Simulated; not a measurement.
# I2Na2O4H8, a composed functional: a self-consistent calculation at fixed positions

Program: an electronic-structure code (development build), plane waves with its own PAW datasets. The cell is a crystal's, with a point defect. It was generated, and needn't be a real material.

## Input

Lengths are in Å, energies in eV and positions fractional. Keys for the starting density, mixing and convergence are left out.

```yaml
crystal:
  lattice:
    - [5.816337, -0.116491, 0.104402]
    - [-3.021585, 6.293944, -0.125251]
    - [-0.842583, -3.040868, 6.422264]
  atoms:
    - { symbol: I, position: [0.121882, 0.878005, 0.204823] }
    - { symbol: I, position: [0.864146, 0.139651, 0.765629] }
    - { symbol: Na, position: [0.808105, 0.614954, 0.474698] }
    - { symbol: Na, position: [0.198746, 0.337153, 0.515375] }
    - { symbol: O, position: [0.363072, 0.495221, 0.272007] }
    - { symbol: O, position: [0.623974, 0.498692, 0.71941] }
    - { symbol: H, position: [0.252192, 0.739507, 0.710025] }
    - { symbol: O, position: [0.775784, 0.259072, 0.295546] }
    - { symbol: H, position: [0.388871, 0.850576, 0.726155] }
    - { symbol: H, position: [0.606364, 0.140786, 0.247713] }
    - { symbol: O, position: [0.233021, 0.743618, 0.867557] }
    - { symbol: H, position: [0.787785, 0.241461, 0.139133] }
    - { symbol: H, position: [0.305622, 0.387992, 0.163094] }
    - { symbol: H, position: [0.735237, 0.641942, 0.871384] }
    - { symbol: H, position: [0.345258, 0.633108, 0.288939] }
    - { symbol: H, position: [0.676212, 0.365108, 0.709523] }
kpoints:
  mp_grid: { grid: [4, 3, 3], shift: [0.0, 0.5, 0.0] }
magnetization:
  spin_polarized: false
scf:
  occupations: { method: fermi_dirac, width: 0.0876 }
  lower_state_search: "off"
hamiltonian:
  pseudopotentials: { kind: paw }
  xc: { exchange: { pbe: 0.18, rpbe: 0.82 }, correlation: pbe }
basis:
  ecutwfc: 420
```

## Result

- Free energy: -20420.6384 eV per cell, -1276.2899 eV per atom (its zero depends on the PAW datasets)
- Energy extrapolated to zero smearing: -20420.6383 eV per cell
- Valence electrons: 84
- k-points at the start of the run: 19
- Spin: not polarised

Electrons near each atom are the smooth valence density's integral over a sphere (radii in Å: I 1.40, Na 1.40, O 0.95, H 0.66). The spheres may overlap, only waves up to 11 Å⁻¹ are summed, and the values aren't ionic charges.

| Atom | Electrons |
|---|---|
| I 1 | 15.13 |
| I 2 | 15.13 |
| Na 3 | 8.32 |
| Na 4 | 8.33 |
| O 5 | 6.20 |
| O 6 | 5.85 |
| H 7 | 0.95 |
| O 8 | 6.00 |
| H 9 | 0.69 |
| H 10 | 1.32 |
| O 11 | 5.51 |
| H 12 | 0.78 |
| H 13 | 1.72 |
| H 14 | 0.83 |
| H 15 | 1.00 |
| H 16 | 0.80 |

Long-wave Fourier components of the smooth valence density, as its integral over the cell times exp(-iG·r), in electrons:

| h k l | d, Å | Re | Im |
|---|---|---|---|
| 0 0 1 | 6.401 | -9.34 | -1.09 |
| 0 1 -1 | 5.608 | 5.07 | 8.13 |
| 0 1 0 | 5.600 | -3.39 | -2.62 |
| 1 -1 0 | 5.324 | 0.57 | -0.81 |
| 1 0 0 | 4.956 | 16.1 | 0.42 |
| 1 0 -1 | 4.649 | 16.0 | -4.54 |
| 1 -1 1 | 4.302 | -27.0 | -2.99 |
| 1 -1 -1 | 3.912 | 6.08 | 0.39 |
| 0 1 -2 | 3.524 | -12.9 | 7.85 |
| 0 1 1 | 3.518 | 20.6 | 7.09 |
| 1 0 1 | 3.451 | -13.5 | -6.52 |
| 1 -2 1 | 3.373 | -20.5 | -3.91 |
| 1 1 -1 | 3.315 | 10.1 | 2.39 |
| 1 -2 0 | 3.268 | -37.2 | 1.61 |

This state isn't known to be the ground state.
